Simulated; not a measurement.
# YO, HSE06: a self-consistent calculation at fixed positions

Program: an electronic-structure code (development build), plane waves with its own PAW datasets. The cell is a known structure type with other elements put in, at an estimated volume. It was generated, and needn't be a real material.

## Input

Lengths are in Å, energies in eV and positions fractional. Keys for the starting density, mixing and convergence are left out.

```yaml
crystal:
  lattice:
    - [0.0, 2.464247, 2.464247]
    - [2.464247, 0.0, 2.464247]
    - [2.464247, 2.464247, 0.0]
  atoms:
    - { symbol: "Y", position: [0.0, 0.0, 0.0] }
    - { symbol: O, position: [0.5, 0.5, 0.5] }
kpoints:
  mp_grid: { grid: [4, 4, 4], shift: [0, 0, 0] }
magnetization:
  spin_polarized: false
scf:
  occupations: { method: gaussian, width: 0.1173 }
hamiltonian:
  pseudopotentials: { kind: paw }
  xc: hse06
basis:
  ecutwfc: 420
```

## Result

The hybrid ran on the mesh above. Its free energy and density were then corrected to a 6×6×6 mesh, by adding the change that a PBE run showed between the two meshes.

- Free energy: -4421.3138 eV per cell, -2210.6569 eV per atom (its zero depends on the PAW datasets)
- Valence electrons: 17
- k-points at the start of the run: 8
- Spin: not polarised

Electrons near each atom are the smooth valence density's integral over a sphere (radii in Å: Y 1.40, O 0.95). The spheres may overlap, only waves up to 11 Å⁻¹ are summed, and the values aren't ionic charges.

| Atom | Electrons |
|---|---|
| Y 1 | 8.98 |
| O 2 | 5.67 |

Long-wave Fourier components of the smooth valence density, as the integral over the cell of the density times exp(-iG·r), in electrons:

| h k l | d, Å | Re | Im |
|---|---|---|---|
| 0 0 1 | 2.845 | 0.60 | 0.00 |
| 0 1 0 | 2.845 | 0.60 | 0.00 |
| 1 0 0 | 2.845 | 0.60 | 0.00 |
| 1 1 1 | 2.845 | 0.60 | 0.00 |
| 0 1 1 | 2.464 | 7.94 | 0.00 |
| 1 0 1 | 2.464 | 7.94 | 0.00 |
| 1 1 0 | 2.464 | 7.94 | 0.00 |
| 0 1 -1 | 1.742 | 4.42 | 0.00 |
| 1 0 -1 | 1.742 | 4.42 | 0.00 |
| 1 1 2 | 1.742 | 4.42 | 0.00 |
| 1 2 1 | 1.742 | 4.42 | 0.00 |
| 1 -1 0 | 1.742 | 4.42 | 0.00 |
| 2 1 1 | 1.742 | 4.42 | 0.00 |
| 0 1 2 | 1.486 | -0.52 | 0.00 |

This state isn't known to be the ground state.
